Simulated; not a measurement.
# Cl8Os2, PBE: a self-consistent calculation at fixed positions

Program: an electronic-structure code (development build), plane waves with its own PAW datasets. The cell is a slab in vacuum. It was generated, and needn't be a real material.

## Input

Lengths are in Å, energies in eV and positions fractional. Keys for the starting density, mixing and convergence are left out.

```yaml
crystal:
  lattice:
    - [3.579192, 0.0, 0.0]
    - [-0.062266, -5.695918, 0.0]
    - [0.0, 0.0, 26.27887363]
  atoms:
    - { symbol: Cl, position: [0.566056, 0.720429, 0.42437932] }
    - { symbol: Cl, position: [0.42444, 0.705574, 0.65590529] }
    - { symbol: Cl, position: [0.355249, 0.170267, 0.33479455] }
    - { symbol: Cl, position: [0.333934, 0.050972, 0.55451596] }
    - { symbol: Os, position: [0.928571, 0.935771, 0.38546486] }
    - { symbol: Os, position: [0.924749, 0.883732, 0.60405882] }
    - { symbol: Cl, position: [0.948185, 0.183448, 0.44366433] }
    - { symbol: Cl, position: [0.91284, 0.146264, 0.67654626] }
    - { symbol: Cl, position: [0.946081, 0.666878, 0.32345374] }
    - { symbol: Cl, position: [0.951279, 0.639713, 0.5558442] }
kpoints:
  mp_grid: { grid: [5, 3, 1], shift: [0.0, 0.5, 0.0] }
magnetization:
  spin_polarized: false
scf:
  occupations: { method: fermi_dirac }
  lower_state_search: "off"
hamiltonian:
  pseudopotentials: { kind: paw }
  xc: pbe
efield:
  axis: 3
  dipole_correction: true
basis:
  ecutwfc: 420
```

## Result

- Free energy: -31403.7738 eV per cell, -3140.3774 eV per atom (its zero depends on the PAW datasets)
- Energy extrapolated to zero smearing: -31403.5689 eV per cell
- Valence electrons: 88
- k-points at the start of the run: 8
- Spin: not polarised

Electrons near each atom are the smooth valence density's integral over a sphere (radii in Å: Cl 1.28, Os 1.40). The spheres may overlap, only waves up to 11 Å⁻¹ are summed, and the values aren't ionic charges.

| Atom | Electrons |
|---|---|
| Cl 1 | 6.47 |
| Cl 2 | 6.20 |
| Cl 3 | 6.16 |
| Cl 4 | 6.37 |
| Os 5 | 15.27 |
| Os 6 | 15.45 |
| Cl 7 | 6.42 |
| Cl 8 | 6.14 |
| Cl 9 | 6.24 |
| Cl 10 | 6.85 |

Long-wave Fourier components of the smooth valence density, as its integral over the cell times exp(-iG·r), in electrons:

| h k l | d, Å | Re | Im |
|---|---|---|---|
| 0 0 1 | 26.279 | -63.7 | -1.88 |
| 0 0 2 | 13.139 | 11.4 | 1.31 |
| 0 0 3 | 8.760 | 28.7 | 1.58 |
| 0 0 4 | 6.570 | -35.1 | -4.41 |
| 0 1 0 | 5.696 | 27.1 | 17.9 |
| 0 1 1 | 5.567 | -23.0 | -13.8 |
| 0 1 -1 | 5.567 | -18.3 | -14.3 |
| 0 0 5 | 5.256 | 19.5 | 5.15 |
| 0 1 2 | 5.226 | 11.0 | 5.12 |
| 0 1 -2 | 5.226 | -0.12 | 3.31 |
| 0 1 3 | 4.775 | 2.03 | 4.95 |
| 0 1 -3 | 4.775 | 17.3 | 8.92 |
| 0 0 6 | 4.380 | -6.36 | -3.90 |
| 0 1 4 | 4.304 | -11.4 | -13.8 |

This state isn't known to be the ground state.
